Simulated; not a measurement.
# O2S2Pr2Cu2, a composed functional: a self-consistent calculation at fixed positions

Program: an electronic-structure code (development build), plane waves with its own PAW datasets. The cell is a slab in vacuum. It was generated, and needn't be a real material.

## Input

Lengths are in Å, energies in eV and positions fractional. Keys for the starting density, mixing and convergence are left out.

```yaml
crystal:
  lattice:
    - [8.381298, 0.0, 0.0]
    - [0.045469, 4.048652, 0.0]
    - [0.0, 0.0, 19.13132563]
  atoms:
    - { symbol: O, position: [0.00854, 0.788414, 0.5507629] }
    - { symbol: O, position: [0.005765, 0.28487, 0.45073285] }
    - { symbol: S, position: [0.691185, 0.274813, 0.55570251] }
    - { symbol: S, position: [0.325466, 0.761719, 0.44429749] }
    - { symbol: Pr, position: [0.149712, 0.278653, 0.54737829], spin: 2.0 }
    - { symbol: Pr, position: [0.837164, 0.755606, 0.44613686], spin: 2.0 }
    - { symbol: Cu, position: [0.516145, 0.771694, 0.55174775], spin: 1.0 }
    - { symbol: Cu, position: [0.474348, 0.251743, 0.45383588], spin: 1.0 }
kpoints:
  mp_grid: { grid: [2, 5, 1], shift: [0.0, 0.0, 0.0] }
magnetization:
  spin_polarized: true
scf:
  occupations: { method: fermi_dirac, width: 0.1378 }
hamiltonian:
  pseudopotentials: { kind: paw }
  xc:
    exchange: { pbe: { weight: 1.0, kappa: 0.994, mu: 0.1565 } }
    correlation: lyp
efield:
  axis: 3
  dipole_correction: true
  amplitude: -0.239
basis:
  ecutwfc: 420
```

## Result

- Free energy: -29840.5487 eV per cell, -3730.0686 eV per atom (its zero depends on the PAW datasets)
- Energy extrapolated to zero smearing: -29840.2111 eV per cell
- Valence electrons: 88
- k-points at the start of the run: 6
- Spin: collinear
- Total spin moment of the cell: about 4.1 μB

Electrons near each atom are the smooth valence density's integral over a sphere (radii in Å: O 0.95, S 1.32, Pr 1.40, Cu 1.40). The spheres may overlap, only waves up to 11 Å⁻¹ are summed, and the values aren't ionic charges. The spin moments are the program's own, from other spheres that don't overlap.

| Atom | Electrons | Spin moment, μB |
|---|---|---|
| O 1 | 5.58 | -0.07 |
| O 2 | 5.60 | -0.06 |
| S 3 | 5.19 | -0.03 |
| S 4 | 5.23 | -0.02 |
| Pr 5 | 10.46 | 1.81 |
| Pr 6 | 10.35 | 2.05 |
| Cu 7 | 18.26 | -0.01 |
| Cu 8 | 18.37 | -0.02 |

Long-wave Fourier components of the smooth valence density, as the integral over the cell of the density times exp(-iG·r), in electrons:

| h k l | d, Å | Re | Im |
|---|---|---|---|
| 0 0 1 | 19.131 | -82.4 | 0.27 |
| 0 0 2 | 9.566 | 67.1 | -0.47 |
| 1 0 0 | 8.381 | -16.4 | -0.89 |
| 1 0 1 | 7.676 | 16.2 | 0.59 |
| 1 0 -1 | 7.676 | 14.9 | 1.38 |
| 0 0 3 | 6.377 | -45.4 | 0.53 |
| 1 0 2 | 6.304 | -14.5 | -0.60 |
| 1 0 -2 | 6.304 | -12.0 | -1.84 |
| 1 0 3 | 5.075 | 11.4 | 0.92 |
| 1 0 -3 | 5.075 | 8.08 | 2.03 |
| 0 0 4 | 4.783 | 21.6 | -0.42 |
| 2 0 0 | 4.190 | 30.9 | 0.95 |
| 1 0 4 | 4.154 | -7.26 | -1.47 |
| 1 0 -4 | 4.154 | -3.59 | -1.77 |

This state isn't known to be the ground state. An open f shell has many self-consistent states, and a run often ends in a higher one.
